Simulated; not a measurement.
# SCH2Cl, r2SCAN: a self-consistent calculation at fixed positions

Program: an electronic-structure code (development build), plane waves with its own PAW datasets. The system is an isolated atom, molecule or cluster in a periodic box.

## Input

Lengths are in Å, energies in eV and positions fractional. Keys for the starting density, mixing and convergence are left out.

```yaml
crystal:
  lattice:
    - [10.540298, 0.0, 0.0]
    - [0.0, 12.443324, 0.0]
    - [0.0, 0.0, 10.712016]
  atoms:
    - { symbol: S, position: [0.42933791, 0.565006639, 0.549616796] }
    - { symbol: C, position: [0.496747201, 0.456093495, 0.465609636], spin: 1.0 }
    - { symbol: H, position: [0.485883706, 0.642040054, 0.481740493] }
    - { symbol: H, position: [0.57066209, 0.479124906, 0.415570646] }
    - { symbol: Cl, position: [0.557185174, 0.357959946, 0.584429354] }
kpoints:
  mp_grid: { grid: [1, 1, 1], shift: [0.0, 0.0, 0.0] }
magnetization:
  spin_polarized: true
scf:
  occupations: { method: gaussian, width: 0.0211 }
hamiltonian:
  pseudopotentials: { kind: paw }
  xc: r2scan
basis:
  ecutwfc: 500
```

## Result

- Free energy: -2271.2268 eV per cell, -454.2454 eV per atom (its zero depends on the PAW datasets)
- Energy extrapolated to zero smearing: -2271.2268 eV per cell
- Valence electrons: 19
- k-points at the start of the run: 1
- Spin: collinear
- Total spin moment of the cell: about 1.0 μB

Electrons near each atom are the smooth valence density's integral over a sphere (radii in Å: S 1.32, C 1.06, H 0.66, Cl 1.28). The spheres may overlap, only waves up to 11 Å⁻¹ are summed, and the values aren't ionic charges. The spin moments are the program's own, from other spheres that don't overlap.

| Atom | Electrons | Spin moment, μB |
|---|---|---|
| S 1 | 5.66 | 0.02 |
| C 2 | 4.04 | 0.13 |
| H 3 | 0.76 | 0.00 |
| H 4 | 1.01 | 0.01 |
| Cl 5 | 6.24 | 0.05 |

Long-wave Fourier components of the smooth valence density, as its integral over the cell times exp(-iG·r), in electrons:

| h k l | d, Å | Re | Im |
|---|---|---|---|
| 0 1 0 | 12.443 | -14.7 | -3.53 |
| 0 0 1 | 10.712 | -16.5 | 3.76 |
| 1 0 0 | 10.540 | -16.8 | 0.12 |
| 0 1 1 | 8.118 | 14.6 | 0.42 |
| 0 1 -1 | 8.118 | 11.3 | 5.06 |
| 1 1 0 | 8.043 | 15.8 | 3.70 |
| 1 -1 0 | 8.043 | 10.3 | -2.76 |
| 1 0 1 | 7.513 | 14.3 | -3.11 |
| 1 0 -1 | 7.513 | 15.0 | 3.27 |
| 1 1 1 | 6.432 | -15.3 | -0.10 |
| 1 1 -1 | 6.432 | -12.3 | -6.04 |
| 1 -1 1 | 6.432 | -7.67 | 2.85 |
| 1 -1 -1 | 6.432 | -10.5 | 1.09 |
| 0 2 0 | 6.222 | 5.73 | 3.46 |

This state isn't known to be the ground state.
